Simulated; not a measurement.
# Zn6Ge3La2, r2SCAN: a self-consistent calculation at fixed positions

Program: an electronic-structure code (development build), plane waves with its own PAW datasets. The cell matches entry 1533546 of the Crystallography Open Database, at 1.002 times its volume per atom.

## Input

Lengths are in Å, energies in eV and positions fractional. Keys for the starting density, mixing and convergence are left out.

```yaml
crystal:
  lattice:
    - [7.714461, 0.0, 0.0]
    - [-3.85723, 6.680923, 0.0]
    - [0.0, 0.0, 4.152647]
  atoms:
    - { symbol: Zn, position: [0.188, 0.0, 0.0] }
    - { symbol: Zn, position: [0.812, 0.812, 0.0] }
    - { symbol: Zn, position: [0.0, 0.188, 0.0] }
    - { symbol: Ge, position: [0.3775, 0.0, 0.5] }
    - { symbol: Ge, position: [0.6225, 0.6225, 0.5] }
    - { symbol: Ge, position: [0.0, 0.3775, 0.5] }
    - { symbol: La, position: [0.3333, 0.6667, 0.0] }
    - { symbol: La, position: [0.6667, 0.3333, 0.0] }
    - { symbol: Zn, position: [0.7089, 0.0, 0.5] }
    - { symbol: Zn, position: [0.2911, 0.2911, 0.5] }
    - { symbol: Zn, position: [0.0, 0.7089, 0.5] }
kpoints:
  mp_grid: { grid: [3, 3, 4], shift: [0.0, 0.0, 0.5] }
magnetization:
  spin_polarized: false
scf:
  occupations: { method: methfessel_paxton, width: 0.0599 }
  lower_state_search: "off"
hamiltonian:
  pseudopotentials: { kind: paw }
  xc: r2scan
basis:
  ecutwfc: 500
```

## Result

- Free energy: -45397.7122 eV per cell, -4127.0647 eV per atom (its zero depends on the PAW datasets)
- Energy extrapolated to zero smearing: -45397.7123 eV per cell
- Valence electrons: 136
- k-points at the start of the run: 8
- Spin: not polarised

Electrons near each atom are the smooth valence density's integral over a sphere (radii in Å: Zn 1.40, Ge 1.40, La 1.40). The spheres may overlap, only waves up to 11 Å⁻¹ are summed, and the values aren't ionic charges.

| Atom | Electrons |
|---|---|
| Zn 1 | 11.46 |
| Zn 2 | 11.46 |
| Zn 3 | 11.46 |
| Ge 4 | 13.23 |
| Ge 5 | 13.23 |
| Ge 6 | 13.23 |
| La 7 | 8.19 |
| La 8 | 8.19 |
| Zn 9 | 11.23 |
| Zn 10 | 11.23 |
| Zn 11 | 11.23 |

Long-wave Fourier components of the smooth valence density, as its integral over the cell times exp(-iG·r), in electrons:

| h k l | d, Å | Re | Im |
|---|---|---|---|
| 0 1 0 | 6.681 | 10.5 | 0.00 |
| 1 0 0 | 6.681 | 10.5 | 0.00 |
| 1 -1 0 | 6.681 | 10.5 | 0.00 |
| 0 0 1 | 4.153 | -21.7 | 0.00 |
| 1 1 0 | 3.857 | -16.8 | -14.2 |
| 1 -2 0 | 3.857 | -16.8 | -14.2 |
| 2 -1 0 | 3.857 | -16.8 | 14.2 |
| 0 1 1 | 3.527 | 11.3 | 0.00 |
| 0 1 -1 | 3.527 | 11.3 | 0.00 |
| 1 0 1 | 3.527 | 11.3 | 0.00 |
| 1 0 -1 | 3.527 | 11.3 | 0.00 |
| 1 -1 1 | 3.527 | 11.3 | 0.00 |
| 1 -1 -1 | 3.527 | 11.3 | 0.00 |
| 0 2 0 | 3.341 | -4.14 | 0.00 |

This state isn't known to be the ground state.
